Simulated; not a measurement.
# Yb2Ir4, HSE06: a self-consistent calculation at fixed positions

Program: an electronic-structure code (development build), plane waves with its own PAW datasets. The cell is strained, with displaced atoms. It was generated, and needn't be a real material.

## Input

Lengths are in Å, energies in eV and positions fractional. Keys for the starting density, mixing and convergence are left out.

```yaml
crystal:
  lattice:
    - [0.010078, 3.916459, 3.818313]
    - [3.726743, 0.045842, 3.782549]
    - [3.741035, 3.894988, 0.03155]
  atoms:
    - { symbol: Yb, position: [0.003996, 0.998522, 0.993372] }
    - { symbol: Yb, position: [0.251873, 0.260966, 0.243658] }
    - { symbol: Ir, position: [0.619212, 0.639924, 0.628511] }
    - { symbol: Ir, position: [0.121833, 0.628652, 0.624464] }
    - { symbol: Ir, position: [0.619648, 0.622448, 0.11748] }
    - { symbol: Ir, position: [0.623146, 0.127235, 0.631071] }
kpoints:
  mp_grid: { grid: [2, 3, 3], shift: [0, 0, 0] }
magnetization:
  spin_polarized: false
scf:
  occupations: { method: fermi_dirac, width: 0.0105 }
hamiltonian:
  pseudopotentials: { kind: paw }
  xc: hse06
basis:
  ecutwfc: 420
```

## Result

The hybrid ran on the mesh above. Its free energy and density were then corrected to a 4×4×4 mesh, by adding the change that a PBE run showed between the two meshes.

- Free energy: -75338.1623 eV per cell, -12556.3604 eV per atom (its zero depends on the PAW datasets)
- Valence electrons: 116
- k-points at the start of the run: 10
- Spin: not polarised

Electrons near each atom are the smooth valence density's integral over a sphere (radii in Å: Yb 1.40, Ir 1.40). The spheres may overlap, only waves up to 11 Å⁻¹ are summed, and the values aren't ionic charges.

| Atom | Electrons |
|---|---|
| Yb 1 | 22.20 |
| Yb 2 | 22.19 |
| Ir 3 | 16.09 |
| Ir 4 | 16.07 |
| Ir 5 | 16.11 |
| Ir 6 | 16.10 |

Long-wave Fourier components of the smooth valence density, as its integral over the cell times exp(-iG·r), in electrons:

| h k l | d, Å | Re | Im |
|---|---|---|---|
| 1 1 1 | 4.417 | 3.24 | 0.40 |
| 1 0 0 | 4.402 | 0.35 | -2.24 |
| 0 0 1 | 4.370 | 2.92 | 0.62 |
| 0 1 0 | 4.348 | 0.69 | -0.22 |
| 1 0 1 | 3.882 | -1.42 | -0.26 |
| 1 1 0 | 3.784 | 0.03 | 1.23 |
| 0 1 1 | 3.729 | -1.76 | 1.53 |
| 2 1 1 | 2.734 | 30.9 | 0.32 |
| 1 1 2 | 2.698 | 30.8 | -0.01 |
| 0 1 -1 | 2.686 | 30.5 | -2.96 |
| 1 -1 0 | 2.681 | 30.5 | 1.03 |
| 1 0 -1 | 2.658 | 30.3 | -0.88 |
| 1 2 1 | 2.654 | 30.4 | 1.64 |
| 2 1 2 | 2.342 | 25.1 | -22.7 |

This state isn't known to be the ground state.
